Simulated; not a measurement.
# I6Tl2Pb2, PBE: a self-consistent calculation at fixed positions

Program: an electronic-structure code (development build), plane waves with its own PAW datasets. The cell is disordered. It was generated, and needn't be a real material.

## Input

Lengths are in Å, energies in eV and positions fractional. Keys for the starting density, mixing and convergence are left out.

```yaml
crystal:
  lattice:
    - [8.082918, -1.13301, -0.058221]
    - [-0.65194, 7.079026, 0.541056]
    - [-0.302178, -1.290525, 7.238462]
  atoms:
    - { symbol: I, position: [0.242872, 0.247531, 0.819245] }
    - { symbol: I, position: [0.100877, 0.611716, 0.124442] }
    - { symbol: Tl, position: [0.881087, 0.924031, 0.939774] }
    - { symbol: Tl, position: [0.523618, 0.498466, 0.531749] }
    - { symbol: I, position: [0.547551, 0.00592, 0.672787] }
    - { symbol: I, position: [0.682944, 0.435165, 0.962737] }
    - { symbol: I, position: [0.187454, 0.19868, 0.274653] }
    - { symbol: I, position: [0.547166, 0.029605, 0.193369] }
    - { symbol: Pb, position: [0.859961, 0.854216, 0.413193] }
    - { symbol: Pb, position: [0.157718, 0.666088, 0.657719] }
kpoints:
  mp_grid: { grid: [3, 3, 3], shift: [0.0, 0.5, 0.5] }
magnetization:
  spin_polarized: false
scf:
  occupations: { method: fermi_dirac }
  lower_state_search: "off"
hamiltonian:
  pseudopotentials: { kind: paw }
  xc: pbe
basis:
  ecutwfc: 420
```

## Result

- Free energy: -91779.4873 eV per cell, -9177.9487 eV per atom (its zero depends on the PAW datasets)
- Energy extrapolated to zero smearing: -91779.3666 eV per cell
- Valence electrons: 156
- k-points at the start of the run: 14
- Spin: not polarised

Electrons near each atom are the smooth valence density's integral over a sphere (radii in Å: I 1.40, Tl 1.40, Pb 1.40). The spheres may overlap, only waves up to 11 Å⁻¹ are summed, and the values aren't ionic charges.

| Atom | Electrons |
|---|---|
| I 1 | 15.03 |
| I 2 | 15.01 |
| Tl 3 | 11.15 |
| Tl 4 | 11.13 |
| I 5 | 15.02 |
| I 6 | 15.04 |
| I 7 | 15.03 |
| I 8 | 15.00 |
| Pb 9 | 11.78 |
| Pb 10 | 11.75 |

Long-wave Fourier components of the smooth valence density, as the integral over the cell of the density times exp(-iG·r), in electrons:

| h k l | d, Å | Re | Im |
|---|---|---|---|
| 1 0 0 | 7.937 | -5.27 | -7.03 |
| 0 0 1 | 7.317 | 10.7 | 0.94 |
| 0 1 0 | 6.903 | 9.69 | -4.27 |
| 1 -1 0 | 5.936 | 7.11 | -8.58 |
| 1 0 -1 | 5.509 | 11.0 | 16.5 |
| 0 1 -1 | 5.303 | -7.12 | -4.65 |
| 1 0 1 | 5.259 | 11.5 | -6.14 |
| 0 1 1 | 4.779 | -6.50 | -17.7 |
| 1 -1 1 | 4.737 | -7.31 | -9.36 |
| 1 1 0 | 4.696 | -26.3 | 32.0 |
| 1 -1 -1 | 4.492 | -9.04 | -11.1 |
| 1 1 -1 | 4.142 | -1.28 | -11.9 |
| 2 0 0 | 3.968 | -1.54 | -38.0 |
| 2 -1 0 | 3.848 | 25.6 | 1.31 |

This state isn't known to be the ground state.
